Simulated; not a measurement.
# Ge4Ce2, PBE with spin-orbit coupling: a self-consistent calculation at fixed positions

Program: an electronic-structure code (development build), plane waves with its own PAW datasets. The cell is a known structure type with other elements put in, at an estimated volume. It was generated, and needn't be a real material.

## Input

Lengths are in Å, energies in eV and positions fractional. Keys for the starting density, mixing and convergence are left out.

```yaml
crystal:
  lattice:
    - [0.0, 4.233613, 0.0]
    - [4.233613, 0.0, 0.0]
    - [2.116807, 2.116807, -7.126548]
  atoms:
    - { symbol: Ge, position: [0.41, 0.41, 0.18] }
    - { symbol: Ge, position: [0.16, 0.66, 0.68] }
    - { symbol: Ge, position: [0.34, 0.84, 0.32] }
    - { symbol: Ge, position: [0.59, 0.59, 0.82] }
    - { symbol: Ce, position: [0.0, 0.0, 0.0] }
    - { symbol: Ce, position: [0.75, 0.25, 0.5] }
kpoints:
  mp_grid: { grid: [5, 5, 3], shift: [0.5, 0.5, 0.5] }
magnetization:
  noncollinear: true
  spin_orbit: true
scf:
  occupations: { method: cold, width: 0.024 }
hamiltonian:
  pseudopotentials: { kind: paw_fr }
  xc: pbe
basis:
  ecutwfc: 420
```

## Result

- Free energy: -30346.2902 eV per cell, -5057.7150 eV per atom (its zero depends on the PAW datasets)
- Energy extrapolated to zero smearing: -30346.2903 eV per cell
- Valence electrons: 80
- k-points at the start of the run: 24
- Spin: spinor wavefunctions, with every site's spin moment under 0.01 μB

Electrons near each atom are the smooth valence density's integral over a sphere (radii in Å: Ge 1.40, Ce 1.40). The spheres may overlap, only waves up to 11 Å⁻¹ are summed, and the values aren't ionic charges.

| Atom | Electrons |
|---|---|
| Ge 1 | 13.32 |
| Ge 2 | 13.32 |
| Ge 3 | 13.32 |
| Ge 4 | 13.32 |
| Ce 5 | 9.35 |
| Ce 6 | 9.35 |

Long-wave Fourier components of the smooth valence density, as its integral over the cell times exp(-iG·r), in electrons:

| h k l | d, Å | Re | Im |
|---|---|---|---|
| 0 1 0 | 4.058 | -12.0 | 12.0 |
| 0 1 1 | 4.058 | -12.0 | -12.0 |
| 1 0 0 | 4.058 | -12.0 | -12.0 |
| 1 0 1 | 4.058 | -12.0 | 12.0 |
| 0 0 2 | 3.563 | -15.3 | 0.00 |
| 0 1 2 | 3.161 | 7.42 | -7.42 |
| 0 1 -1 | 3.161 | 7.42 | 7.42 |
| 1 0 2 | 3.161 | 7.42 | 7.42 |
| 1 0 -1 | 3.161 | 7.42 | -7.42 |
| 1 1 0 | 2.760 | 23.4 | 0.00 |
| 1 1 2 | 2.760 | 23.4 | 0.00 |
| 1 -1 1 | 2.760 | 23.4 | 0.00 |
| 1 -1 -1 | 2.760 | 23.4 | 0.00 |
| 0 1 3 | 2.365 | 18.5 | 18.5 |

A later search on this cell and these settings reached a state 2.9 meV per atom lower, so the state above isn't the ground state. An open f shell has many self-consistent states, and a run often ends in a higher one.
